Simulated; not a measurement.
# Pd3Er3Ge3TlBr, revPBE: a self-consistent calculation at fixed positions

Program: an electronic-structure code (development build), plane waves with its own PAW datasets. The cell is a stack of two films. It was generated, and needn't be a real material.

## Input

Lengths are in Å, energies in eV and positions fractional. Keys for the starting density, mixing and convergence are left out.

```yaml
crystal:
  lattice:
    - [3.771633, 0.004861, -0.026786]
    - [-0.008222, -6.369406, -0.007837]
    - [-0.069252, 0.011978, 9.633368]
  atoms:
    - { symbol: Pd, position: [0.828206, 0.323683, 0.135005] }
    - { symbol: Pd, position: [0.800458, 0.827906, 0.374289] }
    - { symbol: Er, position: [0.290284, 0.541107, 0.317826] }
    - { symbol: Er, position: [0.341123, 0.009347, 0.200783] }
    - { symbol: Er, position: [0.284104, 0.915886, 0.581375] }
    - { symbol: Pd, position: [0.357566, 0.349658, 0.609138] }
    - { symbol: Ge, position: [0.806291, 0.689233, 0.068336] }
    - { symbol: Ge, position: [0.824384, 0.202061, 0.448697] }
    - { symbol: Ge, position: [0.855244, 0.550665, 0.590806] }
    - { symbol: Tl, position: [0.776054, 0.714668, 0.814637] }
    - { symbol: Br, position: [0.262922, 0.218618, 0.835583] }
kpoints:
  mp_grid: { grid: [5, 3, 2], shift: [0.5, 0.5, 0.0] }
magnetization:
  spin_polarized: false
scf:
  occupations: { method: fermi_dirac }
  lower_state_search: "off"
hamiltonian:
  pseudopotentials: { kind: paw }
  xc: revpbe
basis:
  ecutwfc: 420
```

## Result

- Free energy: -84360.2827 eV per cell, -7669.1166 eV per atom (its zero depends on the PAW datasets)
- Energy extrapolated to zero smearing: -84359.4719 eV per cell
- Valence electrons: 182
- k-points at the start of the run: 16
- Spin: not polarised

Electrons near each atom are the smooth valence density's integral over a sphere (radii in Å: Pd 1.40, Er 1.40, Ge 1.40, Tl 1.40, Br 1.40). The spheres may overlap, only waves up to 11 Å⁻¹ are summed, and the values aren't ionic charges.

| Atom | Electrons |
|---|---|
| Pd 1 | 17.34 |
| Pd 2 | 17.67 |
| Er 3 | 20.22 |
| Er 4 | 20.15 |
| Er 5 | 20.20 |
| Pd 6 | 17.80 |
| Ge 7 | 13.04 |
| Ge 8 | 13.17 |
| Ge 9 | 13.60 |
| Tl 10 | 11.48 |
| Br 11 | 6.17 |

Long-wave Fourier components of the smooth valence density, as its integral over the cell times exp(-iG·r), in electrons:

| h k l | d, Å | Re | Im |
|---|---|---|---|
| 0 0 1 | 9.633 | -38.3 | -28.9 |
| 0 1 0 | 6.369 | -5.89 | 9.18 |
| 0 1 -1 | 5.319 | -2.01 | 5.49 |
| 0 1 1 | 5.307 | -1.70 | -6.05 |
| 0 0 2 | 4.816 | -3.33 | -28.0 |
| 0 1 -2 | 3.846 | 17.2 | -2.63 |
| 0 1 2 | 3.837 | -16.8 | -2.28 |
| 1 0 0 | 3.771 | 1.94 | 1.08 |
| 1 0 -1 | 3.529 | 0.11 | 18.1 |
| 1 0 1 | 3.495 | 6.30 | 16.0 |
| 1 -1 0 | 3.249 | 1.11 | -20.3 |
| 1 1 0 | 3.241 | -20.6 | -11.1 |
| 0 0 3 | 3.211 | -5.61 | 13.9 |
| 0 2 0 | 3.185 | 0.62 | 12.6 |

This state isn't known to be the ground state.
